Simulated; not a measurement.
# Rh3Ce3In3, PBE: a self-consistent calculation at fixed positions

Program: an electronic-structure code (development build), plane waves with its own PAW datasets. The cell is a known structure type with other elements put in, then strained and with its atoms displaced. It was generated, and needn't be a real material.

## Input

Lengths are in Å, energies in eV and positions fractional. Keys for the starting density, mixing and convergence are left out.

```yaml
crystal:
  lattice:
    - [7.884501, -0.004675, -0.00461]
    - [-3.946299, 6.742516, 0.014532]
    - [-0.00238, 0.007288, 4.069865]
  atoms:
    - { symbol: Rh, position: [0.315199, 0.655531, 0.042561] }
    - { symbol: Rh, position: [0.659646, 0.336072, 0.966448] }
    - { symbol: Ce, position: [0.407727, 0.004283, 0.455812] }
    - { symbol: Ce, position: [0.59719, 0.612159, 0.490073] }
    - { symbol: Ce, position: [0.007303, 0.399388, 0.491233] }
    - { symbol: In, position: [0.733258, 0.992724, 0.003866] }
    - { symbol: In, position: [0.259026, 0.268835, 0.997664] }
    - { symbol: In, position: [0.001098, 0.729357, 0.006828] }
    - { symbol: Rh, position: [0.015571, 0.999781, 0.49222] }
kpoints:
  mp_grid: { grid: [3, 3, 5], shift: [0.5, 0.0, 0.5] }
magnetization:
  spin_polarized: false
scf:
  occupations: { method: fermi_dirac }
  lower_state_search: "off"
hamiltonian:
  pseudopotentials: { kind: paw }
  xc: pbe
basis:
  ecutwfc: 420
```

## Result

- Free energy: -55734.8291 eV per cell, -6192.7588 eV per atom (its zero depends on the PAW datasets)
- Energy extrapolated to zero smearing: -55734.5187 eV per cell
- Valence electrons: 126
- k-points at the start of the run: 23
- Spin: not polarised

Electrons near each atom are the smooth valence density's integral over a sphere (radii in Å: Rh 1.40, Ce 1.40, In 1.40). The spheres may overlap, only waves up to 11 Å⁻¹ are summed, and the values aren't ionic charges.

| Atom | Electrons |
|---|---|
| Rh 1 | 16.22 |
| Rh 2 | 16.12 |
| Ce 3 | 9.31 |
| Ce 4 | 9.30 |
| Ce 5 | 9.32 |
| In 6 | 11.51 |
| In 7 | 11.55 |
| In 8 | 11.53 |
| Rh 9 | 16.14 |

Long-wave Fourier components of the smooth valence density, as its integral over the cell times exp(-iG·r), in electrons:

| h k l | d, Å | Re | Im |
|---|---|---|---|
| 1 -1 0 | 6.809 | 3.53 | -0.08 |
| 1 0 0 | 6.802 | 4.18 | -2.99 |
| 0 1 0 | 6.740 | 1.97 | 0.37 |
| 0 0 1 | 4.070 | 20.5 | -4.60 |
| 2 -1 0 | 3.942 | 19.7 | -5.28 |
| 1 -2 0 | 3.906 | 19.7 | 5.16 |
| 1 1 0 | 3.902 | 17.4 | 7.93 |
| 1 -1 -1 | 3.498 | -17.5 | -1.33 |
| 1 0 1 | 3.494 | -17.7 | 0.64 |
| 1 0 -1 | 3.491 | -6.79 | 0.11 |
| 0 1 1 | 3.490 | -9.45 | -1.61 |
| 1 -1 1 | 3.489 | -9.29 | 1.45 |
| 0 1 -1 | 3.478 | -20.1 | 1.02 |
| 2 -2 0 | 3.405 | -0.06 | -0.52 |

This state isn't known to be the ground state.
